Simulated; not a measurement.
# MoI6K2, PBE: a self-consistent calculation at fixed positions

Program: an electronic-structure code (development build), plane waves with its own PAW datasets. The cell is a known structure type with other elements put in, then strained and with its atoms displaced. It was generated, and needn't be a real material.

## Input

Lengths are in Å, energies in eV and positions fractional. Keys for the starting density, mixing and convergence are left out.

```yaml
crystal:
  lattice:
    - [0.003622, 5.549042, 5.52192]
    - [5.550935, 0.002316, 5.523226]
    - [5.540668, 5.540081, 0.012583]
  atoms:
    - { symbol: Mo, position: [0.993379, 0.015534, 0.979956] }
    - { symbol: I, position: [0.787344, 0.224452, 0.232357] }
    - { symbol: I, position: [0.217556, 0.752807, 0.25573] }
    - { symbol: I, position: [0.208886, 0.754364, 0.777815] }
    - { symbol: I, position: [0.770687, 0.21244, 0.801581] }
    - { symbol: I, position: [0.218093, 0.264226, 0.751055] }
    - { symbol: I, position: [0.762698, 0.792543, 0.253843] }
    - { symbol: K, position: [0.236018, 0.221294, 0.239677] }
    - { symbol: K, position: [0.771906, 0.7316, 0.73036] }
kpoints:
  mp_grid: { grid: [3, 3, 3], shift: [0.0, 0.0, 0.5] }
magnetization:
  spin_polarized: false
scf:
  occupations: { method: fermi_dirac }
  lower_state_search: "off"
hamiltonian:
  pseudopotentials: { kind: paw }
  xc: pbe
basis:
  ecutwfc: 420
```

## Result

- Free energy: -53112.2059 eV per cell, -5901.3562 eV per atom (its zero depends on the PAW datasets)
- Energy extrapolated to zero smearing: -53112.0648 eV per cell
- Valence electrons: 134
- k-points at the start of the run: 14
- Spin: not polarised

Electrons near each atom are the smooth valence density's integral over a sphere (radii in Å: Mo 1.40, I 1.40, K 1.40). The spheres may overlap, only waves up to 11 Å⁻¹ are summed, and the values aren't ionic charges.

| Atom | Electrons |
|---|---|
| Mo 1 | 13.22 |
| I 2 | 15.22 |
| I 3 | 15.16 |
| I 4 | 15.18 |
| I 5 | 15.43 |
| I 6 | 15.18 |
| I 7 | 15.24 |
| K 8 | 7.79 |
| K 9 | 7.79 |

Long-wave Fourier components of the smooth valence density, as its integral over the cell times exp(-iG·r), in electrons:

| h k l | d, Å | Re | Im |
|---|---|---|---|
| 1 1 1 | 6.398 | 22.4 | -0.83 |
| 0 1 0 | 6.394 | 21.6 | -0.84 |
| 1 0 0 | 6.392 | 30.1 | 0.89 |
| 0 0 1 | 6.378 | 19.6 | 0.38 |
| 0 1 1 | 5.544 | 26.2 | -11.6 |
| 1 0 1 | 5.543 | 26.9 | 5.51 |
| 1 1 0 | 5.516 | 26.1 | 7.24 |
| 1 -1 0 | 3.922 | -1.30 | 7.99 |
| 1 1 2 | 3.918 | -2.61 | 6.73 |
| 1 2 1 | 3.915 | -1.24 | 10.3 |
| 2 1 1 | 3.914 | -0.95 | 6.32 |
| 0 1 -1 | 3.906 | -1.01 | -1.89 |
| 1 0 -1 | 3.905 | -1.53 | 0.12 |
| 0 2 1 | 3.344 | 7.31 | -2.90 |

This state isn't known to be the ground state.
